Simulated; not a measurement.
# Al2V4O8, a composed functional: a self-consistent calculation at fixed positions

Program: an electronic-structure code (development build), plane waves with its own PAW datasets. The cell is strained, with displaced atoms. It was generated, and needn't be a real material.

## Input

Lengths are in Å, energies in eV and positions fractional. Keys for the starting density, mixing and convergence are left out.

```yaml
crystal:
  lattice:
    - [0.044419, 4.166431, 4.033124]
    - [4.079015, -0.054838, 4.13238]
    - [4.013814, 4.200487, 0.010363]
  atoms:
    - { symbol: Al, position: [0.97729, 0.996775, 0.029316] }
    - { symbol: Al, position: [0.225253, 0.247611, 0.268213] }
    - { symbol: V, position: [0.582725, 0.62012, 0.658784] }
    - { symbol: V, position: [0.10592, 0.608048, 0.648096] }
    - { symbol: V, position: [0.599209, 0.620665, 0.136545] }
    - { symbol: V, position: [0.648115, 0.130976, 0.575472] }
    - { symbol: O, position: [0.388355, 0.339745, 0.370666] }
    - { symbol: O, position: [0.358047, 0.917602, 0.850991] }
    - { symbol: O, position: [0.37096, 0.388129, 0.861046] }
    - { symbol: O, position: [0.841247, 0.401741, 0.867414] }
    - { symbol: O, position: [0.869359, 0.365485, 0.374224] }
    - { symbol: O, position: [0.907207, 0.867422, 0.835048] }
    - { symbol: O, position: [0.403012, 0.850523, 0.361009] }
    - { symbol: O, position: [0.881644, 0.893499, 0.358175] }
kpoints:
  mp_grid: { grid: [4, 4, 4], shift: [0.0, 0.0, 0.5] }
magnetization:
  spin_polarized: false
scf:
  occupations: { method: fermi_dirac }
  lower_state_search: "off"
hamiltonian:
  pseudopotentials: { kind: paw }
  xc: { exchange: slater, correlation: none }
basis:
  ecutwfc: 420
```

## Result

- Free energy: -16534.9221 eV per cell, -1181.0659 eV per atom (its zero depends on the PAW datasets)
- Energy extrapolated to zero smearing: -16534.7642 eV per cell
- Valence electrons: 106
- k-points at the start of the run: 32
- Spin: not polarised

Electrons near each atom are the smooth valence density's integral over a sphere (radii in Å: Al 1.40, V 1.40, O 0.95). The spheres may overlap, only waves up to 11 Å⁻¹ are summed, and the values aren't ionic charges.

| Atom | Electrons |
|---|---|
| Al 1 | 4.40 |
| Al 2 | 4.15 |
| V 3 | 13.11 |
| V 4 | 13.11 |
| V 5 | 12.99 |
| V 6 | 13.32 |
| O 7 | 5.80 |
| O 8 | 5.74 |
| O 9 | 5.77 |
| O 10 | 5.78 |
| O 11 | 5.84 |
| O 12 | 5.74 |
| O 13 | 5.76 |
| O 14 | 5.90 |

Long-wave Fourier components of the smooth valence density, as the integral over the cell of the density times exp(-iG·r), in electrons:

| h k l | d, Å | Re | Im |
|---|---|---|---|
| 0 1 0 | 4.821 | -14.2 | 11.2 |
| 1 1 1 | 4.739 | -12.0 | -15.6 |
| 0 0 1 | 4.717 | -14.5 | 13.5 |
| 1 0 0 | 4.667 | -14.6 | 12.5 |
| 1 0 1 | 4.210 | 3.20 | 0.07 |
| 1 1 0 | 4.076 | 5.34 | 0.08 |
| 0 1 1 | 4.023 | -6.31 | -0.49 |
| 0 1 -1 | 2.960 | 0.57 | 7.00 |
| 1 -1 0 | 2.915 | 0.99 | 0.52 |
| 1 2 1 | 2.903 | 0.88 | -3.32 |
| 1 1 2 | 2.902 | 0.18 | 2.75 |
| 2 1 1 | 2.898 | 0.89 | -2.45 |
| 1 0 -1 | 2.825 | -1.27 | -5.39 |
| 1 -1 1 | 2.545 | 14.1 | -11.7 |

This state isn't known to be the ground state.
